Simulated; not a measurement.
# O6Sm2Cr, PBE: a self-consistent calculation at fixed positions

Program: an electronic-structure code (development build), plane waves with its own PAW datasets. The cell is disordered. It was generated, and needn't be a real material.

## Input

Lengths are in Å, energies in eV and positions fractional. Keys for the starting density, mixing and convergence are left out.

```yaml
crystal:
  lattice:
    - [4.49661, 0.267386, 0.405678]
    - [-0.891685, 4.545383, 0.794833]
    - [-0.088055, -0.60878, 6.389989]
  atoms:
    - { symbol: O, position: [0.337445, 0.383771, 0.380508] }
    - { symbol: O, position: [0.009642, 0.482908, 0.480522] }
    - { symbol: O, position: [0.360154, 0.939134, 0.365896] }
    - { symbol: O, position: [0.627537, 0.610979, 0.903553] }
    - { symbol: O, position: [0.874839, 0.430122, 0.755368] }
    - { symbol: O, position: [0.689667, 0.548785, 0.347213] }
    - { symbol: Sm, position: [0.119857, 0.674807, 0.070062] }
    - { symbol: Sm, position: [0.844706, 0.950832, 0.577948] }
    - { symbol: Cr, position: [0.364118, 0.232035, 0.802309] }
kpoints:
  mp_grid: { grid: [4, 4, 3], shift: [0.0, 0.5, 0.5] }
magnetization:
  spin_polarized: false
scf:
  occupations: { method: fermi_dirac }
  lower_state_search: "off"
hamiltonian:
  pseudopotentials: { kind: paw }
  xc: pbe
basis:
  ecutwfc: 420
```

## Result

- Free energy: -23250.8396 eV per cell, -2583.4266 eV per atom (its zero depends on the PAW datasets)
- Energy extrapolated to zero smearing: -23250.0730 eV per cell
- Valence electrons: 82
- k-points at the start of the run: 24
- Spin: not polarised

Electrons near each atom are the smooth valence density's integral over a sphere (radii in Å: O 0.95, Sm 1.40, Cr 1.40). The spheres may overlap, only waves up to 11 Å⁻¹ are summed, and the values aren't ionic charges.

| Atom | Electrons |
|---|---|
| O 1 | 5.39 |
| O 2 | 5.48 |
| O 3 | 5.41 |
| O 4 | 5.53 |
| O 5 | 5.48 |
| O 6 | 5.46 |
| Sm 7 | 13.62 |
| Sm 8 | 13.62 |
| Cr 9 | 12.92 |

Long-wave Fourier components of the smooth valence density, as its integral over the cell times exp(-iG·r), in electrons:

| h k l | d, Å | Re | Im |
|---|---|---|---|
| 0 0 1 | 6.379 | -7.43 | 7.96 |
| 0 1 0 | 4.650 | -10.7 | 3.51 |
| 1 0 0 | 4.478 | 4.60 | -3.50 |
| 0 1 1 | 3.926 | 4.03 | 10.6 |
| 1 0 1 | 3.811 | -10.1 | -10.9 |
| 0 1 -1 | 3.609 | -21.4 | 0.79 |
| 1 0 -1 | 3.534 | 3.73 | -9.48 |
| 1 -1 0 | 3.443 | 4.17 | -10.7 |
| 0 0 2 | 3.189 | 2.94 | 10.3 |
| 1 1 0 | 3.044 | -10.3 | 8.84 |
| 1 -1 -1 | 3.034 | -6.55 | -17.9 |
| 1 -1 1 | 3.025 | -4.63 | 1.17 |
| 1 1 1 | 2.876 | 0.63 | -5.84 |
| 0 1 2 | 2.745 | 10.8 | 4.50 |

This state isn't known to be the ground state.
